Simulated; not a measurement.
# ThSb2, a composed functional: a self-consistent calculation at fixed positions

Program: an electronic-structure code (development build), plane waves with its own PAW datasets. The cell is a crystal's, with a point defect. It was generated, and needn't be a real material.

## Input

Lengths are in Å, energies in eV and positions fractional. Keys for the starting density, mixing and convergence are left out.

```yaml
crystal:
  lattice:
    - [-3.181425, 6.357237, 3.192522]
    - [3.167749, 0.000754, 3.177339]
    - [3.172732, 3.176387, -0.004229]
  atoms:
    - { symbol: Th, position: [0.022285, 0.979669, 0.059716] }
    - { symbol: Sb, position: [0.228633, 0.859292, 0.466043] }
    - { symbol: Sb, position: [0.696298, 0.226607, 0.532925] }
kpoints:
  mp_grid: { grid: [3, 5, 5], shift: [0.0, 0.0, 0.5] }
magnetization:
  spin_polarized: false
scf:
  occupations: { method: gaussian, width: 0.0368 }
  lower_state_search: "off"
hamiltonian:
  pseudopotentials: { kind: paw }
  xc: { exchange: rpw86, correlation: pbe }
basis:
  ecutwfc: 420
```

## Result

- Free energy: -26399.1564 eV per cell, -8799.7188 eV per atom (its zero depends on the PAW datasets)
- Energy extrapolated to zero smearing: -26399.1550 eV per cell
- Valence electrons: 42
- k-points at the start of the run: 38
- Spin: not polarised

Electrons near each atom are the smooth valence density's integral over a sphere (radii in Å: Th 1.40, Sb 1.40). The spheres may overlap, only waves up to 11 Å⁻¹ are summed, and the values aren't ionic charges.

| Atom | Electrons |
|---|---|
| Th 1 | 8.58 |
| Sb 2 | 13.35 |
| Sb 3 | 12.91 |

Long-wave Fourier components of the smooth valence density, as its integral over the cell times exp(-iG·r), in electrons:

| h k l | d, Å | Re | Im |
|---|---|---|---|
| 1 0 0 | 7.353 | 6.82 | -2.03 |
| 0 1 0 | 3.833 | 13.9 | -1.40 |
| 1 0 1 | 3.832 | 2.54 | -3.35 |
| 0 1 1 | 3.825 | 1.18 | -0.33 |
| 2 0 0 | 3.676 | -12.8 | -10.7 |
| 0 0 1 | 3.672 | -15.2 | -2.08 |
| 1 1 1 | 3.666 | -14.7 | -1.43 |
| 1 -1 0 | 3.665 | -11.9 | -11.0 |
| 1 1 0 | 3.183 | 20.5 | -0.73 |
| 2 0 1 | 3.177 | 19.8 | 6.05 |
| 1 -1 -1 | 3.174 | 20.3 | 9.33 |
| 1 0 -1 | 2.921 | 8.52 | 2.17 |
| 2 1 1 | 2.918 | 9.63 | -0.38 |
| 2 -1 0 | 2.913 | 0.40 | -4.01 |

This state isn't known to be the ground state.
